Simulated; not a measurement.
# Pb4Pd4Sm4, PBE: a self-consistent calculation at fixed positions

Program: an electronic-structure code (development build), plane waves with its own PAW datasets. The cell is disordered. It was generated, and needn't be a real material.

## Input

Lengths are in Å, energies in eV and positions fractional. Keys for the starting density, mixing and convergence are left out.

```yaml
crystal:
  lattice:
    - [8.500531, -0.646785, 0.577906]
    - [-0.472591, 6.503535, 0.08555]
    - [0.268722, 0.805906, 5.552216]
  atoms:
    - { symbol: Pb, position: [0.558008, 0.09071, 0.896834] }
    - { symbol: Pb, position: [0.643478, 0.448392, 0.046314] }
    - { symbol: Pb, position: [0.140107, 0.356169, 0.254747] }
    - { symbol: Pb, position: [0.986507, 0.691073, 0.121169] }
    - { symbol: Pd, position: [0.641876, 0.737842, 0.31096] }
    - { symbol: Pd, position: [0.292782, 0.027505, 0.215853] }
    - { symbol: Pd, position: [0.117935, 0.721476, 0.535328] }
    - { symbol: Pd, position: [0.37184, 0.513794, 0.451965] }
    - { symbol: Sm, position: [0.862707, 0.119983, 0.134224] }
    - { symbol: Sm, position: [0.837894, 0.37957, 0.585584] }
    - { symbol: Sm, position: [0.347681, 0.69568, 0.900039] }
    - { symbol: Sm, position: [0.809388, 0.851939, 0.706607] }
kpoints:
  mp_grid: { grid: [2, 3, 3], shift: [0.0, 0.0, 0.0] }
magnetization:
  spin_polarized: false
scf:
  occupations: { method: fermi_dirac }
  lower_state_search: "off"
hamiltonian:
  pseudopotentials: { kind: paw }
  xc: pbe
basis:
  ecutwfc: 420
```

## Result

- Free energy: -108475.7818 eV per cell, -9039.6485 eV per atom (its zero depends on the PAW datasets)
- Energy extrapolated to zero smearing: -108474.3018 eV per cell
- Valence electrons: 192
- k-points at the start of the run: 10
- Spin: not polarised

Electrons near each atom are the smooth valence density's integral over a sphere (radii in Å: Pb 1.40, Pd 1.40, Sm 1.40). The spheres may overlap, only waves up to 11 Å⁻¹ are summed, and the values aren't ionic charges.

| Atom | Electrons |
|---|---|
| Pb 1 | 12.36 |
| Pb 2 | 12.36 |
| Pb 3 | 12.39 |
| Pb 4 | 12.26 |
| Pd 5 | 17.37 |
| Pd 6 | 17.21 |
| Pd 7 | 17.32 |
| Pd 8 | 17.32 |
| Sm 9 | 13.96 |
| Sm 10 | 13.91 |
| Sm 11 | 13.78 |
| Sm 12 | 13.89 |

Long-wave Fourier components of the smooth valence density, as its integral over the cell times exp(-iG·r), in electrons:

| h k l | d, Å | Re | Im |
|---|---|---|---|
| 1 0 0 | 8.382 | 0.57 | 3.99 |
| 0 1 0 | 6.356 | -13.6 | 27.3 |
| 1 -1 0 | 5.523 | -7.32 | 6.66 |
| 0 0 1 | 5.505 | -0.66 | -29.7 |
| 1 0 1 | 4.900 | -27.6 | 8.53 |
| 1 1 0 | 4.704 | 8.82 | 7.19 |
| 0 1 1 | 4.564 | 15.0 | -12.4 |
| 1 0 -1 | 4.351 | 3.20 | 12.6 |
| 2 0 0 | 4.191 | -20.6 | 8.56 |
| 1 -1 -1 | 4.029 | -9.88 | 10.6 |
| 1 1 1 | 3.989 | -21.5 | 7.11 |
| 0 1 -1 | 3.849 | 28.7 | -13.9 |
| 2 -1 0 | 3.799 | -17.0 | 4.85 |
| 1 -1 1 | 3.781 | -5.33 | -27.9 |

This state isn't known to be the ground state.
